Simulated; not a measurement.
# Pd3Ag3Cs3, HSE06: a self-consistent calculation at fixed positions

Program: an electronic-structure code (development build), plane waves with its own PAW datasets. The cell is a known structure type with other elements put in, then strained and with its atoms displaced. It was generated, and needn't be a real material.

## Input

Lengths are in Å, energies in eV and positions fractional. Keys for the starting density, mixing and convergence are left out.

```yaml
crystal:
  lattice:
    - [3.933668, 6.885469, -0.047649]
    - [-3.763353, 6.787137, 0.064611]
    - [-0.056087, 0.004893, 3.902539]
  atoms:
    - { symbol: Pd, position: [0.99168, 0.998332, 0.483593] }
    - { symbol: Ag, position: [0.233735, 0.752194, 0.999592] }
    - { symbol: Ag, position: [0.766951, 0.993488, 0.986675] }
    - { symbol: Ag, position: [0.015232, 0.243251, 0.010115] }
    - { symbol: Cs, position: [0.592054, 0.404057, 0.500985] }
    - { symbol: Cs, position: [0.400023, 0.010641, 0.486749] }
    - { symbol: Cs, position: [0.99297, 0.58811, 0.500667] }
    - { symbol: Pd, position: [0.359703, 0.321113, 0.999363] }
    - { symbol: Pd, position: [0.662616, 0.663511, 0.017535] }
kpoints:
  mp_grid: { grid: [2, 2, 3], shift: [0, 0, 0] }
magnetization:
  spin_polarized: false
scf:
  occupations: { method: methfessel_paxton, width: 0.2901 }
hamiltonian:
  pseudopotentials: { kind: paw }
  xc: hse06
basis:
  ecutwfc: 420
```

## Result

The hybrid ran on the mesh above. Its free energy and density were then corrected to a 3×3×5 mesh, by adding the change that a PBE run showed between the two meshes.

- Free energy: -60730.3930 eV per cell, -6747.8214 eV per atom (its zero depends on the PAW datasets)
- Valence electrons: 138
- k-points at the start of the run: 8
- Spin: not polarised

Electrons near each atom are the smooth valence density's integral over a sphere (radii in Å: Pd 1.40, Ag 1.40, Cs 1.40). The spheres may overlap, only waves up to 11 Å⁻¹ are summed, and the values aren't ionic charges.

| Atom | Electrons |
|---|---|
| Pd 1 | 17.38 |
| Ag 2 | 18.08 |
| Ag 3 | 18.13 |
| Ag 4 | 18.07 |
| Cs 5 | 6.78 |
| Cs 6 | 6.78 |
| Cs 7 | 6.76 |
| Pd 8 | 17.35 |
| Pd 9 | 17.31 |

Long-wave Fourier components of the smooth valence density, as its integral over the cell times exp(-iG·r), in electrons:

| h k l | d, Å | Re | Im |
|---|---|---|---|
| 1 1 0 | 6.835 | 14.4 | 2.74 |
| 1 0 0 | 6.778 | 13.8 | 0.56 |
| 0 1 0 | 6.633 | 14.4 | -0.60 |
| 2 1 0 | 3.965 | 21.1 | -19.0 |
| 0 0 1 | 3.901 | 44.7 | -2.89 |
| 1 2 0 | 3.878 | 20.6 | 22.6 |
| 1 -1 0 | 3.846 | 25.2 | 15.3 |
| 2 2 0 | 3.417 | -9.47 | 8.36 |
| 1 0 -1 | 3.417 | -8.62 | 0.06 |
| 0 1 1 | 3.402 | -7.64 | 0.36 |
| 1 1 1 | 3.393 | -10.9 | 0.51 |
| 2 0 0 | 3.389 | -2.66 | 0.45 |
| 1 1 -1 | 3.384 | -4.09 | 1.03 |
| 1 0 1 | 3.347 | -8.67 | -2.17 |

This state isn't known to be the ground state.
